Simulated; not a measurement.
# NdFe2O4, PBE: a self-consistent calculation at fixed positions

Program: an electronic-structure code (development build), plane waves with its own PAW datasets. The cell is a known structure type with other elements put in, then strained and with its atoms displaced. It was generated, and needn't be a real material.

## Input

Lengths are in Å, energies in eV and positions fractional. Keys for the starting density, mixing and convergence are left out.

```yaml
crystal:
  lattice:
    - [3.546538, 0.023246, 0.014957]
    - [-1.753137, 3.10622, -0.010027]
    - [0.023212, -2.085764, 8.730558]
  atoms:
    - { symbol: Nd, position: [0.999445, 0.997476, 0.000819] }
    - { symbol: Fe, position: [0.196762, 0.418599, 0.642175] }
    - { symbol: Fe, position: [0.796581, 0.574224, 0.355239] }
    - { symbol: O, position: [0.114534, 0.252017, 0.381533] }
    - { symbol: O, position: [0.894116, 0.748227, 0.622194] }
    - { symbol: O, position: [0.2925, 0.588966, 0.870736] }
    - { symbol: O, position: [0.714632, 0.429271, 0.120181] }
kpoints:
  mp_grid: { grid: [6, 6, 2], shift: [0.0, 0.5, 0.0] }
magnetization:
  spin_polarized: false
scf:
  occupations: { method: fermi_dirac }
  lower_state_search: "off"
hamiltonian:
  pseudopotentials: { kind: paw }
  xc: pbe
basis:
  ecutwfc: 420
```

## Result

- Free energy: -18560.5379 eV per cell, -2651.5054 eV per atom (its zero depends on the PAW datasets)
- Energy extrapolated to zero smearing: -18560.1272 eV per cell
- Valence electrons: 70
- k-points at the start of the run: 36
- Spin: not polarised

Electrons near each atom are the smooth valence density's integral over a sphere (radii in Å: Nd 1.40, Fe 1.40, O 0.95). The spheres may overlap, only waves up to 11 Å⁻¹ are summed, and the values aren't ionic charges.

| Atom | Electrons |
|---|---|
| Nd 1 | 11.66 |
| Fe 2 | 15.58 |
| Fe 3 | 15.48 |
| O 4 | 5.54 |
| O 5 | 5.55 |
| O 6 | 5.67 |
| O 7 | 5.68 |

Long-wave Fourier components of the smooth valence density, as its integral over the cell times exp(-iG·r), in electrons:

| h k l | d, Å | Re | Im |
|---|---|---|---|
| 0 0 1 | 8.729 | -6.58 | 0.12 |
| 0 0 2 | 4.364 | 3.91 | -0.19 |
| 0 1 -1 | 3.096 | 14.7 | 0.48 |
| 1 0 0 | 3.081 | 18.6 | 0.05 |
| 1 -1 0 | 3.042 | 14.0 | -0.33 |
| 0 1 0 | 3.032 | -21.6 | 0.11 |
| 1 0 -1 | 3.012 | -23.6 | 0.20 |
| 1 -1 1 | 2.990 | -20.5 | -0.77 |
| 0 0 3 | 2.909 | 26.0 | -0.34 |
| 0 1 -2 | 2.817 | 16.1 | -0.41 |
| 1 0 1 | 2.809 | 14.1 | 0.69 |
| 1 -1 -1 | 2.768 | 16.3 | -0.03 |
| 0 1 1 | 2.677 | 11.5 | 0.96 |
| 1 0 -2 | 2.660 | 10.8 | 0.82 |

This state isn't known to be the ground state.
